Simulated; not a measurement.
# C2SH6, a composed functional: a self-consistent calculation at fixed positions

Program: an electronic-structure code (development build), plane waves with its own PAW datasets. The system is an isolated atom, molecule or cluster in a periodic box.

## Input

Lengths are in Å, energies in eV and positions fractional. Keys for the starting density, mixing and convergence are left out.

```yaml
crystal:
  lattice:
    - [14.30928, 0.0, 0.0]
    - [0.0, 15.508834, 0.0]
    - [0.0, 0.0, 13.701672]
  atoms:
    - { symbol: C, position: [0.461124643, 0.566195955, 0.532259553] }
    - { symbol: S, position: [0.478542512, 0.490819505, 0.422080487] }
    - { symbol: C, position: [0.553604195, 0.40914149, 0.480889546] }
    - { symbol: H, position: [0.514418385, 0.546946693, 0.578418493] }
    - { symbol: H, position: [0.403680089, 0.543496651, 0.565913986] }
    - { symbol: H, position: [0.467920595, 0.62754315, 0.504925221] }
    - { symbol: H, position: [0.593228448, 0.378273694, 0.421581507] }
    - { symbol: H, position: [0.505444786, 0.37245685, 0.512523605] }
    - { symbol: H, position: [0.596319911, 0.442927236, 0.535697081] }
kpoints:
  mp_grid: { grid: [1, 1, 1], shift: [0, 0, 0] }
magnetization:
  spin_polarized: false
scf:
  occupations: { method: fermi_dirac, width: 0.0188 }
hamiltonian:
  pseudopotentials: { kind: paw }
  xc:
    exchange: pbe
    correlation: pbe
    exx: { coeff: 0.312, omega: 0.334 }
basis:
  ecutwfc: 420
```

## Result

- Free energy: -1500.4546 eV per cell, -166.7172 eV per atom (its zero depends on the PAW datasets)
- Valence electrons: 20
- k-points at the start of the run: 1
- Spin: not polarised

Electrons near each atom are the smooth valence density's integral over a sphere (radii in Å: C 1.06, S 1.32, H 0.66). The spheres may overlap, only waves up to 11 Å⁻¹ are summed, and the values aren't ionic charges.

| Atom | Electrons |
|---|---|
| C 1 | 4.63 |
| S 2 | 5.54 |
| C 3 | 4.56 |
| H 4 | 0.95 |
| H 5 | 0.99 |
| H 6 | 0.95 |
| H 7 | 0.86 |
| H 8 | 1.02 |
| H 9 | 0.86 |

Long-wave Fourier components of the smooth valence density, as its integral over the cell times exp(-iG·r), in electrons:

| h k l | d, Å | Re | Im |
|---|---|---|---|
| 0 1 0 | 15.509 | -17.6 | -1.33 |
| 1 0 0 | 14.309 | -18.5 | -0.01 |
| 0 0 1 | 13.702 | -18.3 | -1.82 |
| 1 1 0 | 10.517 | 18.1 | 1.35 |
| 1 -1 0 | 10.517 | 14.5 | -0.88 |
| 0 1 1 | 10.268 | 14.9 | 2.95 |
| 0 1 -1 | 10.268 | 17.1 | -0.45 |
| 1 0 1 | 9.896 | 17.2 | 1.65 |
| 1 0 -1 | 9.896 | 16.7 | -1.79 |
| 1 1 1 | 8.343 | -15.7 | -2.84 |
| 1 1 -1 | 8.343 | -17.4 | 0.46 |
| 1 -1 1 | 8.343 | -14.3 | -0.69 |
| 1 -1 -1 | 8.343 | -12.0 | 2.51 |
| 0 2 0 | 7.754 | 11.6 | 1.75 |

This state isn't known to be the ground state.
